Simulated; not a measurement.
# CaPb3, r2SCAN: a self-consistent calculation at fixed positions

Program: an electronic-structure code (development build), plane waves with its own PAW datasets. The cell is strained, with displaced atoms. It was generated, and needn't be a real material.

## Input

Lengths are in Å, energies in eV and positions fractional. Keys for the starting density, mixing and convergence are left out.

```yaml
crystal:
  lattice:
    - [4.965705, -0.010247, 0.048288]
    - [-0.010247, 5.074881, -0.049057]
    - [0.048288, -0.049057, 5.008524]
  atoms:
    - { symbol: Ca, position: [0.016637, 0.036466, 0.99281] }
    - { symbol: Pb, position: [0.01192, 0.558485, 0.542952] }
    - { symbol: Pb, position: [0.484578, 0.037645, 0.589042] }
    - { symbol: Pb, position: [0.489529, 0.517455, 0.959384] }
kpoints:
  mp_grid: { grid: [4, 4, 4], shift: [0.5, 0.0, 0.0] }
magnetization:
  spin_polarized: false
scf:
  occupations: { method: fermi_dirac }
  lower_state_search: "off"
hamiltonian:
  pseudopotentials: { kind: paw }
  xc: r2scan
basis:
  ecutwfc: 500
```

## Result

- Free energy: -37585.3789 eV per cell, -9396.3447 eV per atom (its zero depends on the PAW datasets)
- Energy extrapolated to zero smearing: -37585.3600 eV per cell
- Valence electrons: 52
- k-points at the start of the run: 32
- Spin: not polarised

Electrons near each atom are the smooth valence density's integral over a sphere (radii in Å: Ca 1.40, Pb 1.40). The spheres may overlap, only waves up to 11 Å⁻¹ are summed, and the values aren't ionic charges.

| Atom | Electrons |
|---|---|
| Ca 1 | 8.38 |
| Pb 2 | 12.02 |
| Pb 3 | 12.07 |
| Pb 4 | 12.06 |

Long-wave Fourier components of the smooth valence density, as its integral over the cell times exp(-iG·r), in electrons:

| h k l | d, Å | Re | Im |
|---|---|---|---|
| 0 1 0 | 5.074 | -2.96 | 0.82 |
| 0 0 1 | 5.007 | -1.56 | 11.8 |
| 1 0 0 | 4.965 | -3.24 | -3.38 |
| 0 1 -1 | 3.599 | -1.85 | -2.28 |
| 1 0 1 | 3.560 | -2.49 | -4.06 |
| 1 -1 0 | 3.555 | -1.86 | -3.11 |
| 1 1 0 | 3.542 | -1.96 | 2.52 |
| 0 1 1 | 3.530 | -1.64 | -1.28 |
| 1 0 -1 | 3.492 | -4.04 | 4.21 |
| 1 -1 1 | 2.937 | 26.5 | 2.51 |
| 1 1 1 | 2.892 | 23.1 | -9.34 |
| 1 1 -1 | 2.891 | 25.5 | -2.43 |
| 1 -1 -1 | 2.862 | 22.8 | 9.14 |
| 0 2 0 | 2.537 | 20.3 | -10.4 |

This state isn't known to be the ground state.
